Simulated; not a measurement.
# KHoS2, a composed functional: a self-consistent calculation at fixed positions

Program: an electronic-structure code (development build), plane waves with its own PAW datasets. The cell is strained, with displaced atoms. It was generated, and needn't be a real material.

## Input

Lengths are in Å, energies in eV and positions fractional. Keys for the starting density, mixing and convergence are left out.

```yaml
crystal:
  lattice:
    - [4.123093, 0.002044, -0.006721]
    - [-2.059776, 3.577693, 0.006074]
    - [-2.07318, 1.197582, 7.522979]
  atoms:
    - { symbol: K, position: [0.00179, 0.997655, 0.001241] }
    - { symbol: Ho, position: [0.509015, 0.504397, 0.501707] }
    - { symbol: S, position: [0.242433, 0.759803, 0.712264] }
    - { symbol: S, position: [0.769167, 0.253584, 0.297589] }
kpoints:
  mp_grid: { grid: [5, 5, 3], shift: [0.0, 0.0, 0.5] }
magnetization:
  spin_polarized: false
scf:
  occupations: { method: fermi_dirac }
  lower_state_search: "off"
hamiltonian:
  pseudopotentials: { kind: paw }
  xc:
    exchange: { pbe: { weight: 1.0, kappa: 1.133, mu: 0.1167 } }
    correlation: lyp
basis:
  ecutwfc: 420
```

## Result

- Free energy: -14461.3176 eV per cell, -3615.3294 eV per atom (its zero depends on the PAW datasets)
- Energy extrapolated to zero smearing: -14460.9645 eV per cell
- Valence electrons: 42
- k-points at the start of the run: 38
- Spin: not polarised

Electrons near each atom are the smooth valence density's integral over a sphere (radii in Å: K 1.40, Ho 1.40, S 1.32). The spheres may overlap, only waves up to 11 Å⁻¹ are summed, and the values aren't ionic charges.

| Atom | Electrons |
|---|---|
| K 1 | 7.84 |
| Ho 2 | 18.81 |
| S 3 | 5.27 |
| S 4 | 5.29 |

Long-wave Fourier components of the smooth valence density, as the integral over the cell of the density times exp(-iG·r), in electrons:

| h k l | d, Å | Re | Im |
|---|---|---|---|
| 0 0 1 | 7.519 | -14.1 | 0.24 |
| 0 0 2 | 3.759 | 15.0 | -0.03 |
| 0 1 0 | 3.534 | -9.00 | 0.49 |
| 1 -1 -1 | 3.529 | -7.99 | 0.21 |
| 1 0 0 | 3.529 | -8.52 | 0.76 |
| 0 1 1 | 3.413 | 13.9 | -0.06 |
| 1 0 -1 | 3.409 | 13.8 | -0.66 |
| 1 -1 0 | 3.401 | 13.7 | -0.61 |
| 1 -1 -2 | 3.022 | 23.6 | 0.18 |
| 0 1 -1 | 3.019 | 23.9 | -0.17 |
| 1 0 1 | 3.016 | 23.7 | -1.35 |
| 0 1 2 | 2.806 | -5.85 | 0.39 |
| 1 0 -2 | 2.804 | -6.11 | 0.53 |
| 1 -1 1 | 2.795 | -6.46 | 0.31 |

This state isn't known to be the ground state. Spin polarisation was switched off, and a magnetic state may lie much lower.
